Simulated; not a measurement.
# BaCo2Mn2O8, r2SCAN: a self-consistent calculation at fixed positions

Program: an electronic-structure code (development build), plane waves with its own PAW datasets. The cell is a known structure type with other elements put in, at an estimated volume. It was generated, and needn't be a real material.

## Input

Lengths are in Å, energies in eV and positions fractional. Keys for the starting density, mixing and convergence are left out.

```yaml
crystal:
  lattice:
    - [2.51474798, 4.35566705, 0.0]
    - [-2.51474798, 4.35566705, 0.0]
    - [0.0, -2.9037787, 7.43150245]
  atoms:
    - { symbol: Ba, position: [0.0, 0.0, 0.0] }
    - { symbol: Co, position: [0.42458, 0.42458, 0.27374] }
    - { symbol: Co, position: [0.57542, 0.57542, 0.72626] }
    - { symbol: Mn, position: [0.16972, 0.16972, 0.50916] }
    - { symbol: Mn, position: [0.83028, 0.83028, 0.49084] }
    - { symbol: O, position: [0.3507, 0.3507, 0.0521] }
    - { symbol: O, position: [0.6493, 0.6493, 0.9479] }
    - { symbol: O, position: [0.8775, 0.5655, 0.6585] }
    - { symbol: O, position: [0.2155, 0.8775, 0.6585] }
    - { symbol: O, position: [0.5655, 0.2155, 0.6585] }
    - { symbol: O, position: [0.1225, 0.4345, 0.3415] }
    - { symbol: O, position: [0.7845, 0.1225, 0.3415] }
    - { symbol: O, position: [0.4345, 0.7845, 0.3415] }
kpoints:
  mp_grid: { grid: [4, 4, 3], shift: [0.5, 0.5, 0.0] }
magnetization:
  spin_polarized: false
scf:
  occupations: { method: gaussian, width: 0.0888 }
  lower_state_search: "off"
hamiltonian:
  pseudopotentials: { kind: paw }
  xc: r2scan
total_charge: -2
basis:
  ecutwfc: 500
```

## Result

- Free energy: -28561.3143 eV per cell, -2197.0242 eV per atom (its zero depends on the PAW datasets)
- Energy extrapolated to zero smearing: -28561.2850 eV per cell
- Valence electrons: 124
- k-points at the start of the run: 24
- Spin: not polarised

Electrons near each atom are the smooth valence density's integral over a sphere (radii in Å: Ba 1.40, Co 1.39, Mn 1.40, O 0.95). The spheres may overlap, only waves up to 11 Å⁻¹ are summed, and the values aren't ionic charges.

| Atom | Electrons |
|---|---|
| Ba 1 | 7.39 |
| Co 2 | 19.10 |
| Co 3 | 19.10 |
| Mn 4 | 14.94 |
| Mn 5 | 14.94 |
| O 6 | 5.76 |
| O 7 | 5.76 |
| O 8 | 5.77 |
| O 9 | 5.77 |
| O 10 | 5.77 |
| O 11 | 5.77 |
| O 12 | 5.77 |
| O 13 | 5.77 |

Long-wave Fourier components of the smooth valence density, as its integral over the cell times exp(-iG·r), in electrons:

| h k l | d, Å | Re | Im |
|---|---|---|---|
| 0 0 1 | 7.431 | -32.3 | 0.00 |
| 0 1 0 | 4.275 | -14.1 | 0.00 |
| 1 0 0 | 4.275 | -14.1 | 0.00 |
| 1 1 -1 | 4.275 | -14.1 | 0.00 |
| 0 1 -1 | 4.057 | 6.59 | 0.00 |
| 1 0 -1 | 4.057 | 6.59 | 0.00 |
| 1 1 0 | 4.057 | 6.59 | 0.00 |
| 0 0 2 | 3.716 | -2.65 | 0.00 |
| 0 1 1 | 3.432 | -22.9 | 0.00 |
| 1 0 1 | 3.432 | -22.9 | 0.00 |
| 1 1 -2 | 3.432 | -22.9 | 0.00 |
| 0 1 -2 | 3.116 | 33.2 | 0.00 |
| 1 0 -2 | 3.116 | 33.2 | 0.00 |
| 1 1 1 | 3.116 | 33.2 | 0.00 |

This state isn't known to be the ground state.
